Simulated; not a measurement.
# V3Pd, PBE with spin-orbit coupling: a self-consistent calculation at fixed positions

Program: an electronic-structure code (development build), plane waves with its own PAW datasets. The cell is a known structure type with other elements put in, then strained and with its atoms displaced. It was generated, and needn't be a real material.

## Input

Lengths are in Å, energies in eV and positions fractional. Keys for the starting density, mixing and convergence are left out.

```yaml
crystal:
  lattice:
    - [3.955707, 0.012113, 0.00448]
    - [0.012113, 3.955665, -0.009363]
    - [0.00448, -0.009363, 3.955217]
  atoms:
    - { symbol: V, position: [0.007547, 0.519445, 0.467536] }
    - { symbol: V, position: [0.500704, 0.018658, 0.464212] }
    - { symbol: V, position: [0.440533, 0.500708, 0.00942] }
    - { symbol: Pd, position: [0.958735, 0.982839, 0.956474] }
kpoints:
  mp_grid: { grid: [5, 5, 5], shift: [0.0, 0.0, 0.0] }
magnetization:
  noncollinear: true
  spin_orbit: true
scf:
  occupations: { method: fermi_dirac }
hamiltonian:
  pseudopotentials: { kind: paw_fr }
  xc: pbe
basis:
  ecutwfc: 420
```

## Result

- Free energy: -15712.0351 eV per cell, -3928.0088 eV per atom (its zero depends on the PAW datasets)
- Energy extrapolated to zero smearing: -15711.9312 eV per cell
- Valence electrons: 57
- k-points at the start of the run: 63
- Spin: spinor wavefunctions, with every site's spin moment under 0.01 μB

Electrons near each atom are the smooth valence density's integral over a sphere (radii in Å: V 1.40, Pd 1.40). The spheres may overlap, only waves up to 11 Å⁻¹ are summed, and the values aren't ionic charges.

| Atom | Electrons |
|---|---|
| V 1 | 12.18 |
| V 2 | 12.14 |
| V 3 | 12.18 |
| Pd 4 | 17.45 |

Long-wave Fourier components of the smooth valence density, as the integral over the cell of the density times exp(-iG·r), in electrons:

| h k l | d, Å | Re | Im |
|---|---|---|---|
| 1 0 0 | 3.956 | 4.20 | -0.52 |
| 0 1 0 | 3.956 | 3.90 | 1.58 |
| 0 0 1 | 3.955 | 3.91 | -1.09 |
| 1 1 0 | 2.806 | 2.02 | 9.15 |
| 0 1 -1 | 2.804 | 3.02 | -2.16 |
| 1 0 1 | 2.800 | 1.85 | 3.69 |
| 1 0 -1 | 2.794 | 3.89 | -3.30 |
| 0 1 1 | 2.790 | 2.34 | 4.42 |
| 1 -1 0 | 2.788 | 2.48 | 3.11 |
| 1 1 -1 | 2.290 | 27.0 | -1.07 |
| 1 1 1 | 2.287 | 26.4 | 8.14 |
| 1 -1 1 | 2.284 | 26.7 | 9.63 |
| 1 -1 -1 | 2.274 | 27.4 | 0.12 |
| 2 0 0 | 1.978 | 21.5 | 6.83 |

This state isn't known to be the ground state.
